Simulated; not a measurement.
# Ca4B4, LDA: a self-consistent calculation at fixed positions

Program: an electronic-structure code (development build), plane waves with its own PAW datasets. The cell is a known structure type with other elements put in, at an estimated volume, with no exact symmetry. It was generated, and needn't be a real material.

## Input

Lengths are in Å, energies in eV and positions fractional. Keys for the starting density, mixing and convergence are left out.

```yaml
crystal:
  lattice:
    - [3.99726857, -0.03856378, -0.02887704]
    - [2.05616492, -6.02894085, -0.04036545]
    - [0.04308104, -0.02592693, -6.00300084]
  atoms:
    - { symbol: Ca, position: [0.44924, 0.104606, 0.7562] }
    - { symbol: Ca, position: [0.55457, 0.887981, 0.254495] }
    - { symbol: B, position: [0.09818, 0.812697, 0.937281] }
    - { symbol: B, position: [0.904826, 0.19609, 0.444625] }
    - { symbol: B, position: [0.902567, 0.190362, 0.05797] }
    - { symbol: B, position: [0.09311, 0.801926, 0.558212] }
    - { symbol: Ca, position: [0.729237, 0.548475, 0.747009] }
    - { symbol: Ca, position: [0.28861, 0.453518, 0.244733] }
kpoints:
  mp_grid: { grid: [5, 3, 3], shift: [0.0, 0.5, 0.0] }
magnetization:
  spin_polarized: false
scf:
  occupations: { method: fermi_dirac }
  lower_state_search: "off"
hamiltonian:
  pseudopotentials: { kind: paw }
  xc: lda
basis:
  ecutwfc: 420
```

## Result

- Free energy: -7685.3008 eV per cell, -960.6626 eV per atom (its zero depends on the PAW datasets)
- Energy extrapolated to zero smearing: -7685.1690 eV per cell
- Valence electrons: 52
- k-points at the start of the run: 23
- Spin: not polarised

Electrons near each atom are the smooth valence density's integral over a sphere (radii in Å: Ca 1.40, B 1.15). The spheres may overlap, only waves up to 11 Å⁻¹ are summed, and the values aren't ionic charges.

| Atom | Electrons |
|---|---|
| Ca 1 | 8.59 |
| Ca 2 | 8.58 |
| B 3 | 2.37 |
| B 4 | 2.34 |
| B 5 | 2.36 |
| B 6 | 2.37 |
| Ca 7 | 8.57 |
| Ca 8 | 8.57 |

Long-wave Fourier components of the smooth valence density, as its integral over the cell times exp(-iG·r), in electrons:

| h k l | d, Å | Re | Im |
|---|---|---|---|
| 0 1 0 | 6.009 | 0.61 | 0.40 |
| 0 0 1 | 6.002 | 0.16 | 0.12 |
| 0 1 1 | 4.264 | 2.13 | -0.18 |
| 0 1 -1 | 4.229 | -1.81 | -0.72 |
| 1 1 0 | 3.814 | -7.90 | -0.04 |
| 1 0 0 | 3.771 | -8.94 | 0.31 |
| 1 1 1 | 3.243 | 6.74 | -0.36 |
| 1 0 1 | 3.209 | -6.89 | 0.23 |
| 1 1 -1 | 3.196 | -6.56 | 1.09 |
| 1 0 -1 | 3.178 | 6.53 | -1.10 |
| 0 2 0 | 3.004 | 7.33 | 0.02 |
| 0 0 2 | 3.001 | -18.3 | 0.19 |
| 1 2 0 | 2.857 | -2.72 | -0.49 |
| 1 -1 0 | 2.803 | -2.08 | -0.07 |

This state isn't known to be the ground state.
